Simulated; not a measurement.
# Cl6Co2, PBE: a self-consistent calculation at fixed positions

Program: an electronic-structure code (development build), plane waves with its own PAW datasets. The cell is a known structure type with other elements put in, at an estimated volume. It was generated, and needn't be a real material.

## Input

Lengths are in Å, energies in eV and positions fractional. Keys for the starting density, mixing and convergence are left out.

```yaml
crystal:
  lattice:
    - [6.009484, 0.0, 0.0]
    - [-3.004742, 5.20437, 0.0]
    - [0.0, 0.0, 5.546386]
  atoms:
    - { symbol: Cl, position: [0.31, 0.0, 0.25] }
    - { symbol: Cl, position: [0.31, 0.31, 0.75] }
    - { symbol: Cl, position: [0.0, 0.31, 0.25] }
    - { symbol: Cl, position: [0.69, 0.0, 0.75] }
    - { symbol: Cl, position: [0.69, 0.69, 0.25] }
    - { symbol: Cl, position: [0.0, 0.69, 0.75] }
    - { symbol: Co, position: [0.0, 0.0, 0.0] }
    - { symbol: Co, position: [0.0, 0.0, 0.5] }
kpoints:
  mp_grid: { grid: [4, 4, 3], shift: [0.0, 0.0, 0.5] }
magnetization:
  spin_polarized: false
scf:
  occupations: { method: methfessel_paxton, width: 0.036 }
  lower_state_search: "off"
hamiltonian:
  pseudopotentials: { kind: paw }
  xc: pbe
basis:
  ecutwfc: 420
```

## Result

- Free energy: -16733.5320 eV per cell, -2091.6915 eV per atom (its zero depends on the PAW datasets)
- Energy extrapolated to zero smearing: -16733.5320 eV per cell
- Valence electrons: 76
- k-points at the start of the run: 8
- Spin: not polarised

Electrons near each atom are the smooth valence density's integral over a sphere (radii in Å: Cl 1.28, Co 1.39). The spheres may overlap, only waves up to 11 Å⁻¹ are summed, and the values aren't ionic charges.

| Atom | Electrons |
|---|---|
| Cl 1 | 6.16 |
| Cl 2 | 6.16 |
| Cl 3 | 6.16 |
| Cl 4 | 6.16 |
| Cl 5 | 6.16 |
| Cl 6 | 6.16 |
| Co 7 | 16.76 |
| Co 8 | 16.76 |

Long-wave Fourier components of the smooth valence density, as its integral over the cell times exp(-iG·r), in electrons:

| h k l | d, Å | Re | Im |
|---|---|---|---|
| 0 1 0 | 5.204 | 33.0 | 0.00 |
| 1 0 0 | 5.204 | 33.0 | 0.00 |
| 1 -1 0 | 5.204 | 33.0 | 0.00 |
| 1 1 0 | 3.005 | 14.9 | 0.00 |
| 1 -2 0 | 3.005 | 14.9 | 0.00 |
| 2 -1 0 | 3.005 | 14.9 | 0.00 |
| 0 0 2 | 2.773 | 5.32 | 0.00 |
| 1 1 1 | 2.642 | -14.2 | 0.00 |
| 1 1 -1 | 2.642 | 14.2 | 0.00 |
| 1 -2 1 | 2.642 | -14.2 | 0.00 |
| 1 -2 -1 | 2.642 | 14.2 | 0.00 |
| 2 -1 1 | 2.642 | 14.2 | 0.00 |
| 2 -1 -1 | 2.642 | -14.2 | 0.00 |
| 0 2 0 | 2.602 | 20.2 | 0.00 |

This state isn't known to be the ground state.
